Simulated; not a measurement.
# SnSi2O6Mg, HSE06: a self-consistent calculation at fixed positions

Program: an electronic-structure code (development build), plane waves with its own PAW datasets. The cell is a known structure type with other elements put in, at an estimated volume. It was generated, and needn't be a real material.

## Input

Lengths are in Å, energies in eV and positions fractional. Keys for the starting density, mixing and convergence are left out.

```yaml
crystal:
  lattice:
    - [2.466377, 4.271888, 0.0]
    - [-2.466377, 4.271888, 0.0]
    - [-2.466377, 1.423959, 5.215357]
  atoms:
    - { symbol: Sn, position: [0.5, 0.0, 0.5] }
    - { symbol: Si, position: [0.27, 0.46, 0.81] }
    - { symbol: Si, position: [0.73, 0.54, 0.19] }
    - { symbol: O, position: [0.524, 0.243, 0.735] }
    - { symbol: O, position: [0.233, 0.789, 0.735] }
    - { symbol: O, position: [0.978, 0.498, 0.735] }
    - { symbol: O, position: [0.476, 0.757, 0.265] }
    - { symbol: O, position: [0.767, 0.211, 0.265] }
    - { symbol: O, position: [0.022, 0.502, 0.265] }
    - { symbol: Mg, position: [0.0, 0.0, 0.0] }
kpoints:
  mp_grid: { grid: [3, 3, 2], shift: [0, 0, 0] }
magnetization:
  spin_polarized: false
scf:
  occupations: { method: cold, width: 0.1755 }
hamiltonian:
  pseudopotentials: { kind: paw }
  xc: hse06
basis:
  ecutwfc: 420
```

## Result

The hybrid ran on the mesh above. Its free energy and density were then corrected to a 5×5×4 mesh, by adding the change that a PBE run showed between the two meshes.

- Free energy: -12624.6783 eV per cell, -1262.4678 eV per atom (its zero depends on the PAW datasets)
- Valence electrons: 68
- k-points at the start of the run: 10
- Spin: not polarised

Electrons near each atom are the smooth valence density's integral over a sphere (radii in Å: Sn 1.40, Si 1.40, O 0.95, Mg 1.40). The spheres may overlap, only waves up to 11 Å⁻¹ are summed, and the values aren't ionic charges.

| Atom | Electrons |
|---|---|
| Sn 1 | 12.32 |
| Si 2 | 9.91 |
| Si 3 | 9.91 |
| O 4 | 6.06 |
| O 5 | 6.06 |
| O 6 | 6.06 |
| O 7 | 6.06 |
| O 8 | 6.06 |
| O 9 | 6.06 |
| Mg 10 | 9.04 |

Long-wave Fourier components of the smooth valence density, as its integral over the cell times exp(-iG·r), in electrons:

| h k l | d, Å | Re | Im |
|---|---|---|---|
| 0 0 1 | 5.215 | -4.19 | 0.00 |
| 1 0 0 | 4.121 | -1.38 | 0.00 |
| 1 1 0 | 4.121 | -1.38 | 0.00 |
| 0 1 1 | 4.121 | -1.38 | 0.00 |
| 0 1 0 | 3.749 | 6.86 | 0.00 |
| 1 0 -1 | 3.749 | 6.86 | 0.00 |
| 1 1 1 | 3.749 | 6.86 | 0.00 |
| 0 1 2 | 2.885 | 22.7 | 0.00 |
| 1 0 1 | 2.885 | 22.7 | 0.00 |
| 1 1 -1 | 2.885 | 22.7 | 0.00 |
| 0 0 2 | 2.608 | -12.0 | 0.00 |
| 0 1 -1 | 2.524 | -0.82 | 0.00 |
| 1 0 -2 | 2.524 | -0.82 | 0.00 |
| 1 1 2 | 2.524 | -0.82 | 0.00 |

This state isn't known to be the ground state.
